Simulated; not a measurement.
# Fe2C2O6, r2SCAN: a self-consistent calculation at fixed positions

Program: an electronic-structure code (development build), plane waves with its own PAW datasets. The cell matches entry 9015604 of the Crystallography Open Database, at 0.994 times its volume per atom.

## Input

Lengths are in Å, energies in eV and positions fractional. Keys for the starting density, mixing and convergence are left out.

```yaml
crystal:
  lattice:
    - [2.25655268, 1.30282366, 4.45689859]
    - [-2.25655268, 1.30282366, 4.45689859]
    - [0.0, -2.60564732, 4.45689859]
  atoms:
    - { symbol: Fe, position: [0.0, 0.0, 0.0] }
    - { symbol: Fe, position: [0.5, 0.5, 0.5] }
    - { symbol: C, position: [0.25, 0.25, 0.25] }
    - { symbol: C, position: [0.75, 0.75, 0.75] }
    - { symbol: O, position: [0.53, 0.97, 0.25] }
    - { symbol: O, position: [0.25, 0.53, 0.97] }
    - { symbol: O, position: [0.97, 0.25, 0.53] }
    - { symbol: O, position: [0.47, 0.03, 0.75] }
    - { symbol: O, position: [0.75, 0.47, 0.03] }
    - { symbol: O, position: [0.03, 0.75, 0.47] }
kpoints:
  mp_grid: { grid: [5, 5, 5], shift: [0.0, 0.0, 0.0] }
magnetization:
  spin_polarized: false
scf:
  occupations: { method: gaussian, width: 0.0174 }
  lower_state_search: "off"
hamiltonian:
  pseudopotentials: { kind: paw }
  xc: r2scan
basis:
  ecutwfc: 500
```

## Result

- Free energy: -12883.0016 eV per cell, -1288.3002 eV per atom (its zero depends on the PAW datasets)
- Energy extrapolated to zero smearing: -12883.0016 eV per cell
- Valence electrons: 76
- k-points at the start of the run: 19
- Spin: not polarised

Electrons near each atom are the smooth valence density's integral over a sphere (radii in Å: Fe 1.40, C 1.06, O 0.95). The spheres may overlap, only waves up to 11 Å⁻¹ are summed, and the values aren't ionic charges.

| Atom | Electrons |
|---|---|
| Fe 1 | 16.37 |
| Fe 2 | 16.37 |
| C 3 | 6.24 |
| C 4 | 6.24 |
| O 5 | 6.09 |
| O 6 | 6.09 |
| O 7 | 6.09 |
| O 8 | 6.09 |
| O 9 | 6.09 |
| O 10 | 6.09 |

Long-wave Fourier components of the smooth valence density, as its integral over the cell times exp(-iG·r), in electrons:

| h k l | d, Å | Re | Im |
|---|---|---|---|
| 1 0 1 | 3.374 | 13.8 | 0.00 |
| 0 1 1 | 3.374 | 13.8 | 0.00 |
| 1 1 0 | 3.374 | 13.8 | 0.00 |
| 2 1 1 | 2.540 | 28.8 | 0.00 |
| 1 1 2 | 2.540 | 28.8 | 0.00 |
| 1 2 1 | 2.540 | 28.8 | 0.00 |
| 1 -1 0 | 2.257 | 12.3 | 0.00 |
| 0 1 -1 | 2.257 | 12.3 | 0.00 |
| 1 0 -1 | 2.257 | 12.3 | 0.00 |
| 2 2 2 | 2.228 | -4.87 | 0.00 |
| 2 0 1 | 2.013 | -14.3 | 0.00 |
| 0 1 2 | 2.013 | -14.3 | 0.00 |
| 0 2 1 | 2.013 | 14.3 | 0.00 |
| 1 0 2 | 2.013 | 14.3 | 0.00 |

This state isn't known to be the ground state.
